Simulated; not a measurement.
# Hf2Au, PBE: a self-consistent calculation at fixed positions

Program: an electronic-structure code (development build), plane waves with its own PAW datasets. The cell is strained, with displaced atoms. It was generated, and needn't be a real material.

## Input

Lengths are in Å, energies in eV and positions fractional. Keys for the starting density, mixing and convergence are left out.

```yaml
crystal:
  lattice:
    - [-0.002718, 3.234023, -0.001097]
    - [3.243316, -0.002718, 0.002413]
    - [1.615965, 1.617623, -5.783991]
  atoms:
    - { symbol: Hf, position: [0.378262, 0.226322, 0.351129] }
    - { symbol: Hf, position: [0.675975, 0.50745, 0.714358] }
    - { symbol: Au, position: [0.887253, 0.877881, 0.045883] }
kpoints:
  mp_grid: { grid: [6, 6, 3], shift: [0.0, 0.5, 0.5] }
magnetization:
  spin_polarized: false
scf:
  occupations: { method: fermi_dirac }
  lower_state_search: "off"
hamiltonian:
  pseudopotentials: { kind: paw }
  xc: pbe
basis:
  ecutwfc: 420
```

## Result

- Free energy: -44592.8718 eV per cell, -14864.2906 eV per atom (its zero depends on the PAW datasets)
- Energy extrapolated to zero smearing: -44592.8470 eV per cell
- Valence electrons: 71
- k-points at the start of the run: 54
- Spin: not polarised

Electrons near each atom are the smooth valence density's integral over a sphere (radii in Å: Hf 1.40, Au 1.40). The spheres may overlap, only waves up to 11 Å⁻¹ are summed, and the values aren't ionic charges.

| Atom | Electrons |
|---|---|
| Hf 1 | 24.06 |
| Hf 2 | 23.98 |
| Au 3 | 18.08 |

Long-wave Fourier components of the smooth valence density, as its integral over the cell times exp(-iG·r), in electrons:

| h k l | d, Å | Re | Im |
|---|---|---|---|
| 0 0 1 | 5.785 | -2.96 | -0.78 |
| 0 1 0 | 3.124 | -6.40 | -8.38 |
| 0 1 1 | 3.122 | -1.83 | -3.59 |
| 1 0 1 | 3.115 | -4.97 | 11.3 |
| 1 0 0 | 3.114 | -11.6 | 11.5 |
| 0 0 2 | 2.892 | -10.7 | 2.62 |
| 0 1 -1 | 2.484 | 19.4 | 33.4 |
| 0 1 2 | 2.480 | 36.7 | 14.2 |
| 1 0 2 | 2.479 | 34.5 | -15.2 |
| 1 0 -1 | 2.477 | 34.5 | 9.06 |
| 1 -1 0 | 2.292 | 23.5 | -24.1 |
| 1 1 1 | 2.288 | 27.8 | 20.2 |
| 1 -1 1 | 2.132 | 3.93 | 6.31 |
| 1 -1 -1 | 2.130 | -0.83 | 10.4 |

This state isn't known to be the ground state.
